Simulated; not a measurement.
# Cl6Ti2Cs2, PBE: a self-consistent calculation at fixed positions

Program: an electronic-structure code (development build), plane waves with its own PAW datasets. The cell is a known structure type with other elements put in, then strained and with its atoms displaced. It was generated, and needn't be a real material.

## Input

Lengths are in Å, energies in eV and positions fractional. Keys for the starting density, mixing and convergence are left out.

```yaml
crystal:
  lattice:
    - [3.626736, 6.393126, 0.115659]
    - [-3.60506, 6.380611, 0.05265]
    - [0.052318, 0.080686, 6.484638]
  atoms:
    - { symbol: Cl, position: [0.162862, 0.16129, 0.253299] }
    - { symbol: Cl, position: [0.83052, 0.332257, 0.751311] }
    - { symbol: Cl, position: [0.668427, 0.168532, 0.254351] }
    - { symbol: Cl, position: [0.839101, 0.839494, 0.75376] }
    - { symbol: Cl, position: [0.158927, 0.668749, 0.251225] }
    - { symbol: Cl, position: [0.325934, 0.834643, 0.759163] }
    - { symbol: Ti, position: [0.002258, 0.002159, 0.999176] }
    - { symbol: Ti, position: [0.999383, 0.001427, 0.504741] }
    - { symbol: Cs, position: [0.335977, 0.333078, 0.738148] }
    - { symbol: Cs, position: [0.657615, 0.671321, 0.242226] }
kpoints:
  mp_grid: { grid: [3, 3, 3], shift: [0.5, 0.5, 0.0] }
magnetization:
  spin_polarized: false
scf:
  occupations: { method: fermi_dirac, width: 0.0219 }
  lower_state_search: "off"
hamiltonian:
  pseudopotentials: { kind: paw }
  xc: pbe
basis:
  ecutwfc: 420
```

## Result

- Free energy: -22833.4877 eV per cell, -2283.3488 eV per atom (its zero depends on the PAW datasets)
- Energy extrapolated to zero smearing: -22833.4574 eV per cell
- Valence electrons: 84
- k-points at the start of the run: 14
- Spin: not polarised

Electrons near each atom are the smooth valence density's integral over a sphere (radii in Å: Cl 1.28, Ti 1.40, Cs 1.40). The spheres may overlap, only waves up to 11 Å⁻¹ are summed, and the values aren't ionic charges.

| Atom | Electrons |
|---|---|
| Cl 1 | 6.22 |
| Cl 2 | 6.22 |
| Cl 3 | 6.21 |
| Cl 4 | 6.22 |
| Cl 5 | 6.21 |
| Cl 6 | 6.22 |
| Ti 7 | 10.63 |
| Ti 8 | 10.62 |
| Cs 9 | 6.68 |
| Cs 10 | 6.68 |

Long-wave Fourier components of the smooth valence density, as its integral over the cell times exp(-iG·r), in electrons:

| h k l | d, Å | Re | Im |
|---|---|---|---|
| 0 0 1 | 6.482 | 0.04 | 0.34 |
| 1 1 0 | 6.385 | 21.4 | -0.09 |
| 1 0 0 | 6.301 | 20.5 | -0.18 |
| 0 1 0 | 6.284 | 20.7 | -0.20 |
| 1 1 1 | 4.608 | -0.57 | -0.34 |
| 1 0 1 | 4.581 | 0.30 | 0.72 |
| 0 1 -1 | 4.516 | -0.26 | 0.75 |
| 0 1 1 | 4.508 | 0.59 | 1.33 |
| 1 1 -1 | 4.492 | 0.81 | -1.71 |
| 1 0 -1 | 4.458 | -0.23 | -0.19 |
| 2 1 0 | 3.673 | 16.1 | 0.32 |
| 1 2 0 | 3.663 | 16.1 | -0.69 |
| 1 -1 0 | 3.615 | 15.9 | -0.23 |
| 0 0 2 | 3.241 | -15.2 | -0.08 |

This state isn't known to be the ground state.
